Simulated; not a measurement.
# Te4Th2I4, a composed functional: a self-consistent calculation at fixed positions

Program: an electronic-structure code (development build), plane waves with its own PAW datasets. The cell matches entry 1526370 of the Crystallography Open Database, at 0.977 times its volume per atom.

## Input

Lengths are in Å, energies in eV and positions fractional. Keys for the starting density, mixing and convergence are left out.

```yaml
crystal:
  lattice:
    - [3.79204902, 7.11368945, 0.0]
    - [3.79204902, -7.11368945, 0.0]
    - [2.78183168, 0.0, -7.14609207]
  atoms:
    - { symbol: Te, position: [0.1343, 0.1343, 0.6549] }
    - { symbol: Te, position: [0.8657, 0.8657, 0.3451] }
    - { symbol: Th, position: [0.1415, 0.8585, 0.0] }
    - { symbol: Th, position: [0.8585, 0.1415, 0.0] }
    - { symbol: Te, position: [0.6537, 0.6537, 0.125] }
    - { symbol: Te, position: [0.3463, 0.3463, 0.875] }
    - { symbol: I, position: [0.4366, 0.0212, 0.2549] }
    - { symbol: I, position: [0.9788, 0.5634, 0.7451] }
    - { symbol: I, position: [0.5634, 0.9788, 0.7451] }
    - { symbol: I, position: [0.0212, 0.4366, 0.2549] }
kpoints:
  mp_grid: { grid: [3, 3, 3], shift: [0.0, 0.0, 0.0] }
magnetization:
  spin_polarized: false
scf:
  occupations: { method: gaussian, width: 0.0195 }
  lower_state_search: "off"
hamiltonian:
  pseudopotentials: { kind: paw }
  xc: { exchange: rpw86, correlation: lyp }
basis:
  ecutwfc: 420
```

## Result

- Free energy: -84988.5574 eV per cell, -8498.8557 eV per atom (its zero depends on the PAW datasets)
- Energy extrapolated to zero smearing: -84988.5574 eV per cell
- Valence electrons: 156
- k-points at the start of the run: 10
- Spin: not polarised

Electrons near each atom are the smooth valence density's integral over a sphere (radii in Å: Te 1.40, Th 1.40, I 1.40). The spheres may overlap, only waves up to 11 Å⁻¹ are summed, and the values aren't ionic charges.

| Atom | Electrons |
|---|---|
| Te 1 | 14.18 |
| Te 2 | 14.18 |
| Th 3 | 8.52 |
| Th 4 | 8.52 |
| Te 5 | 14.18 |
| Te 6 | 14.18 |
| I 7 | 15.17 |
| I 8 | 15.17 |
| I 9 | 15.17 |
| I 10 | 15.17 |

Long-wave Fourier components of the smooth valence density, as its integral over the cell times exp(-iG·r), in electrons:

| h k l | d, Å | Re | Im |
|---|---|---|---|
| 0 0 1 | 7.146 | 21.1 | 0.00 |
| 1 -1 0 | 7.114 | 0.67 | 0.00 |
| 0 1 0 | 6.330 | 15.9 | 0.00 |
| 1 0 0 | 6.330 | 15.9 | 0.00 |
| 0 1 1 | 5.756 | 6.97 | 0.00 |
| 1 0 1 | 5.756 | 6.97 | 0.00 |
| 1 -1 1 | 5.042 | 2.20 | 0.00 |
| 1 -1 -1 | 5.042 | 2.20 | 0.00 |
| 0 1 -1 | 4.120 | -25.3 | 0.00 |
| 1 0 -1 | 4.120 | -25.3 | 0.00 |
| 1 -2 0 | 3.938 | -12.7 | 0.00 |
| 2 -1 0 | 3.938 | -12.7 | 0.00 |
| 1 -2 -1 | 3.788 | 33.9 | 0.00 |
| 2 -1 1 | 3.788 | 33.9 | 0.00 |

This state isn't known to be the ground state.
